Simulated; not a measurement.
# Ba2Ti2O6, r2SCAN +U: a self-consistent calculation at fixed positions

Program: an electronic-structure code (development build), plane waves with its own PAW datasets. The cell matches entry 9015616 of the Crystallography Open Database, at 1.043 times its volume per atom.

## Input

Lengths are in Å, energies in eV and positions fractional. Keys for the starting density, mixing and convergence are left out.

```yaml
crystal:
  lattice:
    - [4.07174407, 4.06059728, 0.0]
    - [4.04949105, -4.06059728, 0.0]
    - [0.01112651, 0.01109608, 4.06058713]
  atoms:
    - { symbol: Ba, position: [0.0, 0.0, 0.0] }
    - { symbol: Ba, position: [0.5, 0.5, 0.0] }
    - { symbol: Ti, position: [0.4847, 0.0, 0.4847] }
    - { symbol: Ti, position: [0.9847, 0.5, 0.4847] }
    - { symbol: O, position: [0.0088, 0.5, 0.0183] }
    - { symbol: O, position: [0.5088, 0.0, 0.0183] }
    - { symbol: O, position: [0.26355, 0.75475, 0.5088] }
    - { symbol: O, position: [0.76355, 0.25475, 0.5088] }
    - { symbol: O, position: [0.26355, 0.24525, 0.5088] }
    - { symbol: O, position: [0.76355, 0.74525, 0.5088] }
kpoints:
  mp_grid: { grid: [3, 3, 5], shift: [0.0, 0.0, 0.5] }
magnetization:
  spin_polarized: true
scf:
  occupations: { method: fermi_dirac, width: 0.0191 }
hamiltonian:
  pseudopotentials: { kind: paw }
  xc: r2scan
  hubbard:
    projectors: all-electron-ortho-atomic
    sites: [{ species: Ti, l: d, u: 3.47, j: 0.94 }]
basis:
  ecutwfc: 500
```

## Result

- Free energy: -20363.2599 eV per cell, -2036.3260 eV per atom (its zero depends on the PAW datasets)
- Energy extrapolated to zero smearing: -20363.2599 eV per cell
- Valence electrons: 80
- k-points at the start of the run: 16
- Spin: collinear, with every site's spin moment under 0.01 μB

Electrons near each atom are the smooth valence density's integral over a sphere (radii in Å: Ba 1.40, Ti 1.40, O 0.95). The spheres may overlap, only waves up to 11 Å⁻¹ are summed, and the values aren't ionic charges.

| Atom | Electrons |
|---|---|
| Ba 1 | 7.41 |
| Ba 2 | 7.41 |
| Ti 3 | 11.60 |
| Ti 4 | 11.60 |
| O 5 | 5.74 |
| O 6 | 5.74 |
| O 7 | 5.74 |
| O 8 | 5.74 |
| O 9 | 5.74 |
| O 10 | 5.74 |

Long-wave Fourier components of the smooth valence density, as its integral over the cell times exp(-iG·r), in electrons:

| h k l | d, Å | Re | Im |
|---|---|---|---|
| 0 0 1 | 4.061 | -17.0 | -1.74 |
| 1 1 0 | 4.061 | -17.0 | -1.74 |
| 1 -1 0 | 4.061 | -17.0 | -1.74 |
| 1 1 1 | 2.875 | 11.1 | 4.76 |
| 1 -1 1 | 2.875 | 11.1 | 4.76 |
| 2 0 0 | 2.875 | 11.1 | 4.76 |
| 1 1 -1 | 2.867 | 11.1 | 0.00 |
| 1 -1 -1 | 2.867 | 11.1 | 0.00 |
| 0 2 0 | 2.867 | 11.1 | 0.00 |
| 2 0 1 | 2.351 | 14.6 | -8.40 |
| 2 0 -1 | 2.342 | 14.6 | -2.81 |
| 0 2 1 | 2.342 | 14.6 | -2.81 |
| 0 2 -1 | 2.342 | 14.6 | 2.81 |
| 0 0 2 | 2.030 | 30.0 | -1.00 |

This state isn't known to be the ground state.
